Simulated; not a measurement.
# Pt4Hg2Se6, a composed functional: a self-consistent calculation at fixed positions

Program: an electronic-structure code (development build), plane waves with its own PAW datasets. The cell is strained, with displaced atoms. It was generated, and needn't be a real material.

## Input

Lengths are in Å, energies in eV and positions fractional. Keys for the starting density, mixing and convergence are left out.

```yaml
crystal:
  lattice:
    - [7.199147, -0.127324, -0.001821]
    - [-0.127324, 7.083785, -0.007934]
    - [-0.001313, -0.005718, 5.484964]
  atoms:
    - { symbol: Pt, position: [0.006251, 0.990887, 0.977165] }
    - { symbol: Pt, position: [0.484259, 0.019725, 0.974533] }
    - { symbol: Pt, position: [0.989805, 0.486455, 0.989087] }
    - { symbol: Pt, position: [0.492666, 0.506508, 0.011237] }
    - { symbol: Hg, position: [0.33487, 0.671272, 0.338531] }
    - { symbol: Hg, position: [0.670534, 0.340443, 0.642839] }
    - { symbol: Se, position: [0.807507, 0.189158, 0.281979] }
    - { symbol: Se, position: [0.807745, 0.631814, 0.267174] }
    - { symbol: Se, position: [0.369715, 0.174637, 0.24683] }
    - { symbol: Se, position: [0.168384, 0.828937, 0.77966] }
    - { symbol: Se, position: [0.626768, 0.825434, 0.779183] }
    - { symbol: Se, position: [0.190281, 0.369827, 0.78767] }
kpoints:
  mp_grid: { grid: [3, 3, 4], shift: [0.0, 0.0, 0.0] }
magnetization:
  spin_polarized: false
scf:
  occupations: { method: gaussian, width: 0.155 }
  lower_state_search: "off"
hamiltonian:
  pseudopotentials: { kind: paw }
  xc: { exchange: { b88: 0.1, pbe: 0.9 }, correlation: pbe }
basis:
  ecutwfc: 420
```

## Result

- Free energy: -110556.0068 eV per cell, -9213.0006 eV per atom (its zero depends on the PAW datasets)
- Energy extrapolated to zero smearing: -110555.9574 eV per cell
- Valence electrons: 208
- k-points at the start of the run: 19
- Spin: not polarised

Electrons near each atom are the smooth valence density's integral over a sphere (radii in Å: Pt 1.40, Hg 1.40, Se 1.40). The spheres may overlap, only waves up to 11 Å⁻¹ are summed, and the values aren't ionic charges.

| Atom | Electrons |
|---|---|
| Pt 1 | 17.29 |
| Pt 2 | 17.71 |
| Pt 3 | 17.44 |
| Pt 4 | 16.94 |
| Hg 5 | 18.61 |
| Hg 6 | 18.59 |
| Se 7 | 14.94 |
| Se 8 | 15.04 |
| Se 9 | 15.50 |
| Se 10 | 15.67 |
| Se 11 | 15.48 |
| Se 12 | 15.60 |

Long-wave Fourier components of the smooth valence density, as the integral over the cell of the density times exp(-iG·r), in electrons:

| h k l | d, Å | Re | Im |
|---|---|---|---|
| 1 0 0 | 7.196 | -15.2 | -0.82 |
| 0 1 0 | 7.080 | -12.6 | -1.73 |
| 0 0 1 | 5.485 | 45.4 | 2.87 |
| 1 -1 0 | 5.139 | -12.7 | -5.52 |
| 1 1 0 | 4.959 | 9.05 | -3.06 |
| 1 0 -1 | 4.363 | 1.78 | -14.7 |
| 1 0 1 | 4.361 | 14.2 | -5.93 |
| 0 1 -1 | 4.341 | 13.9 | -2.68 |
| 0 1 1 | 4.332 | 4.18 | 7.91 |
| 1 -1 1 | 3.752 | 5.49 | 1.49 |
| 1 -1 -1 | 3.748 | 15.4 | 0.00 |
| 1 1 -1 | 3.682 | -18.8 | 3.04 |
| 1 1 1 | 3.675 | -21.8 | -1.84 |
| 2 0 0 | 3.598 | 1.06 | 2.20 |

This state isn't known to be the ground state.
